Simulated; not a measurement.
# NaCrSe2, a composed functional: a self-consistent calculation at fixed positions

Program: an electronic-structure code (development build), plane waves with its own PAW datasets. The cell is strained, with displaced atoms. It was generated, and needn't be a real material.

## Input

Lengths are in Å, energies in eV and positions fractional. Keys for the starting density, mixing and convergence are left out.

```yaml
crystal:
  lattice:
    - [1.861381, 3.224829, -0.000396]
    - [-1.860679, 3.224424, 0.000529]
    - [-0.001918, -2.149611, 6.781971]
  atoms:
    - { symbol: Na, position: [0.521721, 0.482466, 0.477096] }
    - { symbol: Cr, position: [0.049714, 0.979566, 0.017284], spin: 3.0 }
    - { symbol: Se, position: [0.212048, 0.34718, 0.82607] }
    - { symbol: Se, position: [0.700611, 0.728904, 0.19576] }
kpoints:
  mp_grid: { grid: [3, 3, 2], shift: [0, 0, 0] }
magnetization:
  spin_polarized: true
scf:
  occupations: { method: gaussian, width: 0.1063 }
hamiltonian:
  pseudopotentials: { kind: paw }
  xc: { exchange: pbesol, correlation: pbesol, exx: { coeff: 0.133 } }
basis:
  ecutwfc: 420
```

## Result

The hybrid ran on the mesh above. Its free energy and density were then corrected to a 6×6×3 mesh, by adding the change that a PBEsol run showed between the two meshes.

- Free energy: -15697.0360 eV per cell, -3924.2590 eV per atom (its zero depends on the PAW datasets)
- Valence electrons: 55
- k-points at the start of the run: 10
- Spin: collinear
- Total spin moment of the cell: about 3.0 μB

Electrons near each atom are the smooth valence density's integral over a sphere (radii in Å: Na 1.40, Cr 1.40, Se 1.40). The spheres may overlap, only waves up to 11 Å⁻¹ are summed, and the values aren't ionic charges. The spin moments are the program's own, from other spheres that don't overlap.

| Atom | Electrons | Spin moment, μB |
|---|---|---|
| Na 1 | 8.27 | 0.00 |
| Cr 2 | 13.57 | 2.68 |
| Se 3 | 15.24 | -0.07 |
| Se 4 | 15.32 | -0.06 |

Long-wave Fourier components of the smooth valence density, as the integral over the cell of the density times exp(-iG·r), in electrons:

| h k l | d, Å | Re | Im |
|---|---|---|---|
| 0 0 1 | 6.782 | 16.2 | -3.35 |
| 0 0 2 | 3.391 | 0.50 | 2.03 |
| 1 1 -1 | 3.185 | 2.97 | 0.41 |
| 1 0 0 | 3.184 | 1.69 | -2.24 |
| 0 1 0 | 3.184 | -5.13 | 2.45 |
| 1 1 0 | 3.074 | -4.34 | -2.65 |
| 1 0 -1 | 3.074 | -3.72 | -10.8 |
| 0 1 -1 | 3.072 | -5.94 | 5.81 |
| 1 1 -2 | 2.723 | 33.2 | 1.53 |
| 0 1 1 | 2.723 | 28.7 | -2.60 |
| 1 0 1 | 2.723 | 32.4 | 0.18 |
| 1 0 -2 | 2.527 | -9.81 | -3.75 |
| 1 1 1 | 2.527 | -12.2 | -2.65 |
| 0 1 -2 | 2.526 | -6.55 | 4.77 |

This state isn't known to be the ground state. The atoms' spin moments are those before the correction to the finer mesh.
